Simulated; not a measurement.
# CdO, PBE: a self-consistent calculation at fixed positions

Program: an electronic-structure code (development build), plane waves with its own PAW datasets. The cell matches entry 1011051 of the Crystallography Open Database, at 0.977 times its volume per atom.

## Input

Lengths are in Å, energies in eV and positions fractional. Keys for the starting density, mixing and convergence are left out.

```yaml
crystal:
  lattice:
    - [0.0, 2.346558, 2.346558]
    - [2.346558, 0.0, 2.346558]
    - [2.346558, 2.346558, 0.0]
  atoms:
    - { symbol: Cd, position: [0.0, 0.0, 0.0] }
    - { symbol: O, position: [0.5, 0.5, 0.5] }
kpoints:
  mp_grid: { grid: [7, 7, 7], shift: [0.0, 0.0, 0.0] }
magnetization:
  spin_polarized: false
scf:
  occupations: { method: cold, width: 0.1145 }
  lower_state_search: "off"
hamiltonian:
  pseudopotentials: { kind: paw }
  xc: pbe
basis:
  ecutwfc: 420
```

## Result

- Free energy: -8821.4137 eV per cell, -4410.7069 eV per atom (its zero depends on the PAW datasets)
- Energy extrapolated to zero smearing: -8821.4148 eV per cell
- Valence electrons: 26
- k-points at the start of the run: 20
- Spin: not polarised

Electrons near each atom are the smooth valence density's integral over a sphere (radii in Å: Cd 1.40, O 0.95). The spheres may overlap, only waves up to 11 Å⁻¹ are summed, and the values aren't ionic charges.

| Atom | Electrons |
|---|---|
| Cd 1 | 18.73 |
| O 2 | 5.59 |

Long-wave Fourier components of the smooth valence density, as its integral over the cell times exp(-iG·r), in electrons:

| h k l | d, Å | Re | Im |
|---|---|---|---|
| 0 0 1 | 2.710 | 8.36 | 0.00 |
| 0 1 0 | 2.710 | 8.36 | 0.00 |
| 1 0 0 | 2.710 | 8.36 | 0.00 |
| 1 1 1 | 2.710 | 8.36 | 0.00 |
| 0 1 1 | 2.347 | 14.7 | 0.00 |
| 1 0 1 | 2.347 | 14.7 | 0.00 |
| 1 1 0 | 2.347 | 14.7 | 0.00 |
| 0 1 -1 | 1.659 | 9.29 | 0.00 |
| 1 0 -1 | 1.659 | 9.29 | 0.00 |
| 1 1 2 | 1.659 | 9.29 | 0.00 |
| 1 -1 0 | 1.659 | 9.29 | 0.00 |
| 1 2 1 | 1.659 | 9.29 | 0.00 |
| 2 1 1 | 1.659 | 9.29 | 0.00 |
| 0 1 2 | 1.415 | 3.70 | 0.00 |

This state isn't known to be the ground state.
